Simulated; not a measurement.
# GdCu, PBE: a self-consistent calculation at fixed positions

Program: an electronic-structure code (development build), plane waves with its own PAW datasets. The cell matches entry 2310294 of the Crystallography Open Database, at 1.020 times its volume per atom.

## Input

Lengths are in Å, energies in eV and positions fractional. Keys for the starting density, mixing and convergence are left out.

```yaml
crystal:
  lattice:
    - [3.525729, 0.0, 0.0]
    - [0.0, 3.525729, 0.0]
    - [0.0, 0.0, 3.525729]
  atoms:
    - { symbol: Gd, position: [0.5, 0.5, 0.5] }
    - { symbol: Cu, position: [0.0, 0.0, 0.0] }
kpoints:
  mp_grid: { grid: [5, 5, 5], shift: [0.0, 0.0, 0.0] }
magnetization:
  spin_polarized: false
scf:
  occupations: { method: fermi_dirac }
  lower_state_search: "off"
hamiltonian:
  pseudopotentials: { kind: paw }
  xc: pbe
basis:
  ecutwfc: 420
```

## Result

- Free energy: -15950.8523 eV per cell, -7975.4262 eV per atom (its zero depends on the PAW datasets)
- Energy extrapolated to zero smearing: -15950.4324 eV per cell
- Valence electrons: 37
- k-points at the start of the run: 10
- Spin: not polarised

Electrons near each atom are the smooth valence density's integral over a sphere (radii in Å: Gd 1.40, Cu 1.40). The spheres may overlap, only waves up to 11 Å⁻¹ are summed, and the values aren't ionic charges.

| Atom | Electrons |
|---|---|
| Gd 1 | 15.93 |
| Cu 2 | 18.47 |

Long-wave Fourier components of the smooth valence density, as its integral over the cell times exp(-iG·r), in electrons:

| h k l | d, Å | Re | Im |
|---|---|---|---|
| 0 0 1 | 3.526 | 3.69 | 0.00 |
| 0 1 0 | 3.526 | 3.69 | 0.00 |
| 1 0 0 | 3.526 | 3.69 | 0.00 |
| 0 1 1 | 2.493 | 22.0 | 0.00 |
| 0 1 -1 | 2.493 | 22.0 | 0.00 |
| 1 0 1 | 2.493 | 22.0 | 0.00 |
| 1 0 -1 | 2.493 | 22.0 | 0.00 |
| 1 1 0 | 2.493 | 22.0 | 0.00 |
| 1 -1 0 | 2.493 | 22.0 | 0.00 |
| 1 1 1 | 2.036 | 4.57 | 0.00 |
| 1 1 -1 | 2.036 | 4.57 | 0.00 |
| 1 -1 1 | 2.036 | 4.57 | 0.00 |
| 1 -1 -1 | 2.036 | 4.57 | 0.00 |
| 0 0 2 | 1.763 | 15.5 | 0.00 |

This state isn't known to be the ground state.
